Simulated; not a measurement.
# DyTe, PBE: a self-consistent calculation at fixed positions

Program: an electronic-structure code (development build), plane waves with its own PAW datasets. The cell is a known structure type with other elements put in, then strained and with its atoms displaced. It was generated, and needn't be a real material.

## Input

Lengths are in Å, energies in eV and positions fractional. Keys for the starting density, mixing and convergence are left out.

```yaml
crystal:
  lattice:
    - [0.036586, 3.216695, 3.166339]
    - [3.108976, 0.086346, 3.116579]
    - [3.093741, 3.1517, 0.10158]
  atoms:
    - { symbol: Dy, position: [0.006331, 0.965312, 0.005237] }
    - { symbol: Te, position: [0.468036, 0.49434, 0.533785] }
kpoints:
  mp_grid: { grid: [5, 5, 5], shift: [0.0, 0.5, 0.5] }
magnetization:
  spin_polarized: true
scf:
  occupations: { method: fermi_dirac }
hamiltonian:
  pseudopotentials: { kind: paw }
  xc: pbe
basis:
  ecutwfc: 420
```

## Result

- Free energy: -17588.3245 eV per cell, -8794.1623 eV per atom (its zero depends on the PAW datasets)
- Energy extrapolated to zero smearing: -17588.2644 eV per cell
- Valence electrons: 36
- k-points at the start of the run: 63
- Spin: collinear
- Total spin moment of the cell: about 4.5 μB

Electrons near each atom are the smooth valence density's integral over a sphere (radii in Å: Dy 1.40, Te 1.40). The spheres may overlap, only waves up to 11 Å⁻¹ are summed, and the values aren't ionic charges. The spin moments are the program's own, from other spheres that don't overlap.

| Atom | Electrons | Spin moment, μB |
|---|---|---|
| Dy 1 | 17.85 | 4.43 |
| Te 2 | 14.31 | -0.02 |

Long-wave Fourier components of the smooth valence density, as its integral over the cell times exp(-iG·r), in electrons:

| h k l | d, Å | Re | Im |
|---|---|---|---|
| 1 1 1 | 3.671 | 3.13 | 1.82 |
| 1 0 0 | 3.613 | 3.48 | -2.76 |
| 0 1 0 | 3.538 | 2.95 | 2.67 |
| 0 0 1 | 3.514 | 3.51 | 1.81 |
| 1 0 1 | 3.138 | 22.8 | -1.06 |
| 1 1 0 | 3.088 | 22.1 | 4.54 |
| 0 1 1 | 3.083 | 22.1 | 0.68 |
| 2 1 1 | 2.256 | 16.7 | 2.60 |
| 1 1 2 | 2.206 | 16.3 | -0.18 |
| 1 2 1 | 2.200 | 15.8 | 3.84 |
| 1 -1 0 | 2.192 | 16.0 | -1.35 |
| 1 0 -1 | 2.164 | 15.6 | 2.59 |
| 0 1 -1 | 2.150 | 15.5 | 3.96 |
| 2 1 2 | 1.919 | 2.65 | 0.55 |

This state isn't known to be the ground state. An open f shell has many self-consistent states, and a run often ends in a higher one.
